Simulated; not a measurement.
# OCH4, r2SCAN0: a self-consistent calculation at fixed positions

Program: an electronic-structure code (development build), plane waves with its own PAW datasets. The system is an isolated atom, molecule or cluster in a periodic box.

## Input

Lengths are in Å, energies in eV and positions fractional. Keys for the starting density, mixing and convergence are left out.

```yaml
crystal:
  lattice:
    - [9.160097, 0.0, 0.0]
    - [0.0, 9.033428, 0.0]
    - [0.0, 0.0, 9.629863]
  atoms:
    - { symbol: O, position: [0.397170329, 0.481694215, 0.48269325] }
    - { symbol: C, position: [0.542344368, 0.497455418, 0.509830289] }
    - { symbol: H, position: [0.402123162, 0.468434522, 0.377795461] }
    - { symbol: H, position: [0.602829671, 0.402739521, 0.482188843] }
    - { symbol: H, position: [0.561686876, 0.518864544, 0.622204539] }
    - { symbol: H, position: [0.585228138, 0.597260479, 0.463876104] }
kpoints:
  mp_grid: { grid: [1, 1, 1], shift: [0, 0, 0] }
magnetization:
  spin_polarized: false
scf:
  occupations: { method: fermi_dirac, width: 0.0249 }
hamiltonian:
  pseudopotentials: { kind: paw }
  xc: r2scan0
basis:
  ecutwfc: 500
```

## Result

- Free energy: -883.1467 eV per cell, -147.1911 eV per atom (its zero depends on the PAW datasets)
- Valence electrons: 14
- k-points at the start of the run: 1
- Spin: not polarised

Electrons near each atom are the smooth valence density's integral over a sphere (radii in Å: O 0.95, C 1.06, H 0.66). The spheres may overlap, only waves up to 11 Å⁻¹ are summed, and the values aren't ionic charges.

| Atom | Electrons |
|---|---|
| O 1 | 6.01 |
| C 2 | 4.97 |
| H 3 | 0.94 |
| H 4 | 0.94 |
| H 5 | 0.87 |
| H 6 | 0.91 |

Long-wave Fourier components of the smooth valence density, as its integral over the cell times exp(-iG·r), in electrons:

| h k l | d, Å | Re | Im |
|---|---|---|---|
| 0 0 1 | 9.630 | -12.9 | -0.58 |
| 1 0 0 | 9.160 | -11.4 | -1.75 |
| 0 1 0 | 9.033 | -12.9 | -0.79 |
| 1 0 1 | 6.637 | 9.77 | 2.06 |
| 1 0 -1 | 6.637 | 11.3 | 1.35 |
| 0 1 1 | 6.588 | 11.8 | 1.26 |
| 0 1 -1 | 6.588 | 12.1 | 0.26 |
| 1 1 0 | 6.432 | 10.1 | 2.40 |
| 1 -1 0 | 6.432 | 11.0 | 1.26 |
| 1 1 1 | 5.349 | -8.46 | -2.55 |
| 1 1 -1 | 5.349 | -10.2 | -2.11 |
| 1 -1 1 | 5.349 | -9.54 | -1.61 |
| 1 -1 -1 | 5.349 | -10.8 | -0.83 |
| 0 0 2 | 4.815 | 10.3 | 1.15 |

This state isn't known to be the ground state.
